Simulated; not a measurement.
# BaBr, a composed functional: a self-consistent calculation at fixed positions

Program: an electronic-structure code (development build), plane waves with its own PAW datasets. The system is an isolated atom, molecule or cluster in a periodic box.

## Input

Lengths are in Å, energies in eV and positions fractional. Keys for the starting density, mixing and convergence are left out.

```yaml
crystal:
  lattice:
    - [11.390511, 0.0, 0.0]
    - [0.0, 9.84882, 0.0]
    - [0.0, 0.0, 11.379487]
  atoms:
    - { symbol: Ba, position: [0.761061, 0.831979, 0.05315] }
    - { symbol: Br, position: [0.921478, 0.939729, 0.305664] }
kpoints:
  mp_grid: { grid: [1, 1, 1], shift: [0.0, 0.0, 0.0] }
magnetization:
  spin_polarized: false
scf:
  occupations: { method: cold, width: 0.1719 }
  lower_state_search: "off"
hamiltonian:
  pseudopotentials: { kind: paw }
  xc:
    exchange: { pbe: { weight: 1.0, kappa: 0.876, mu: 0.1158 } }
    correlation: lda
basis:
  ecutwfc: 420
```

## Result

- Free energy: -8674.5442 eV per cell, -4337.2721 eV per atom (its zero depends on the PAW datasets)
- Energy extrapolated to zero smearing: -8674.5254 eV per cell
- Valence electrons: 17
- k-points at the start of the run: 1
- Spin: not polarised

Electrons near each atom are the smooth valence density's integral over a sphere (radii in Å: Ba 1.40, Br 1.40). The spheres may overlap, only waves up to 11 Å⁻¹ are summed, and the values aren't ionic charges.

| Atom | Electrons |
|---|---|
| Ba 1 | 7.22 |
| Br 2 | 5.99 |

Long-wave Fourier components of the smooth valence density, as its integral over the cell times exp(-iG·r), in electrons:

| h k l | d, Å | Re | Im |
|---|---|---|---|
| 1 0 0 | 11.390 | 6.81 | 11.9 |
| 0 0 1 | 11.380 | 5.70 | -9.47 |
| 0 1 0 | 9.849 | 10.5 | 9.79 |
| 1 0 1 | 8.050 | 4.05 | 0.70 |
| 1 0 -1 | 8.050 | -6.99 | 12.0 |
| 1 1 0 | 7.450 | -2.25 | 9.18 |
| 1 -1 0 | 7.450 | 13.3 | 4.04 |
| 0 1 1 | 7.447 | 5.97 | -1.41 |
| 0 1 -1 | 7.447 | -2.91 | 12.3 |
| 1 1 1 | 6.233 | -1.23 | 0.39 |
| 1 1 -1 | 6.233 | -12.5 | 3.80 |
| 1 -1 1 | 6.233 | 5.68 | -5.08 |
| 1 -1 -1 | 6.233 | 2.36 | 10.4 |
| 2 0 0 | 5.695 | -3.57 | 5.76 |

This state isn't known to be the ground state.
